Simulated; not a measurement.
# Pr2H2Ge2O2, PBE +U: a self-consistent calculation at fixed positions

Program: an electronic-structure code (development build), plane waves with its own PAW datasets. The cell is a known structure type with other elements put in, at an estimated volume. It was generated, and needn't be a real material.

## Input

Lengths are in Å, energies in eV and positions fractional. Keys for the starting density, mixing and convergence are left out.

```yaml
crystal:
  lattice:
    - [3.98069261, 0.0, 0.0]
    - [0.0, 3.98069261, 0.0]
    - [0.0, 0.0, 7.6214491]
  atoms:
    - { symbol: Pr, position: [0.25, 0.25, 0.6709] }
    - { symbol: Pr, position: [0.75, 0.75, 0.3291] }
    - { symbol: H, position: [0.25, 0.75, 0.5] }
    - { symbol: H, position: [0.75, 0.25, 0.5] }
    - { symbol: Ge, position: [0.25, 0.25, 0.1643] }
    - { symbol: Ge, position: [0.75, 0.75, 0.8357] }
    - { symbol: O, position: [0.75, 0.25, 0.0] }
    - { symbol: O, position: [0.25, 0.75, 0.0] }
kpoints:
  mp_grid: { grid: [5, 5, 3], shift: [0.5, 0.5, 0.5] }
magnetization:
  spin_polarized: true
scf:
  occupations: { method: gaussian, width: 0.2695 }
hamiltonian:
  pseudopotentials: { kind: paw }
  xc: pbe
  hubbard: { projectors: atomic, sites: [{ species: Pr, l: f, u_eff: 2.9 }] }
basis:
  ecutwfc: 420
```

## Result

- Free energy: -23624.2870 eV per cell, -2953.0359 eV per atom (its zero depends on the PAW datasets)
- Energy extrapolated to zero smearing: -23624.1861 eV per cell
- Valence electrons: 68
- k-points at the start of the run: 38 (the crystal's symmetry wasn't imposed)
- Spin: collinear
- Total spin moment of the cell: about 4.9 μB

Electrons near each atom are the smooth valence density's integral over a sphere (radii in Å: Pr 1.40, H 0.66, Ge 1.40, O 0.95). The spheres may overlap, only waves up to 11 Å⁻¹ are summed, and the values aren't ionic charges. The spin moments are the program's own, from other spheres that don't overlap.

| Atom | Electrons | Spin moment, μB |
|---|---|---|
| Pr 1 | 10.44 | 1.99 |
| Pr 2 | 10.44 | 1.99 |
| H 3 | 0.66 | 0.01 |
| H 4 | 0.66 | 0.01 |
| Ge 5 | 12.70 | 0.02 |
| Ge 6 | 12.70 | 0.02 |
| O 7 | 5.46 | 0.03 |
| O 8 | 5.46 | 0.03 |

Long-wave Fourier components of the smooth valence density, as its integral over the cell times exp(-iG·r), in electrons:

| h k l | d, Å | Re | Im |
|---|---|---|---|
| 0 0 1 | 7.621 | 12.3 | 0.00 |
| 0 0 2 | 3.811 | -6.88 | 0.00 |
| 0 1 1 | 3.528 | -6.00 | 0.00 |
| 0 1 -1 | 3.528 | 6.00 | 0.00 |
| 1 0 1 | 3.528 | -6.00 | 0.00 |
| 1 0 -1 | 3.528 | 6.00 | 0.00 |
| 1 1 0 | 2.815 | -18.6 | 0.00 |
| 1 -1 0 | 2.815 | 18.6 | 0.00 |
| 0 1 2 | 2.753 | -24.3 | 0.00 |
| 0 1 -2 | 2.753 | 24.3 | 0.00 |
| 1 0 2 | 2.753 | -24.3 | 0.00 |
| 1 0 -2 | 2.753 | 24.3 | 0.00 |
| 1 1 1 | 2.640 | 2.08 | 0.00 |
| 1 1 -1 | 2.640 | 2.08 | 0.00 |

This state isn't known to be the ground state. An open f shell has many self-consistent states, and a run often ends in a higher one.
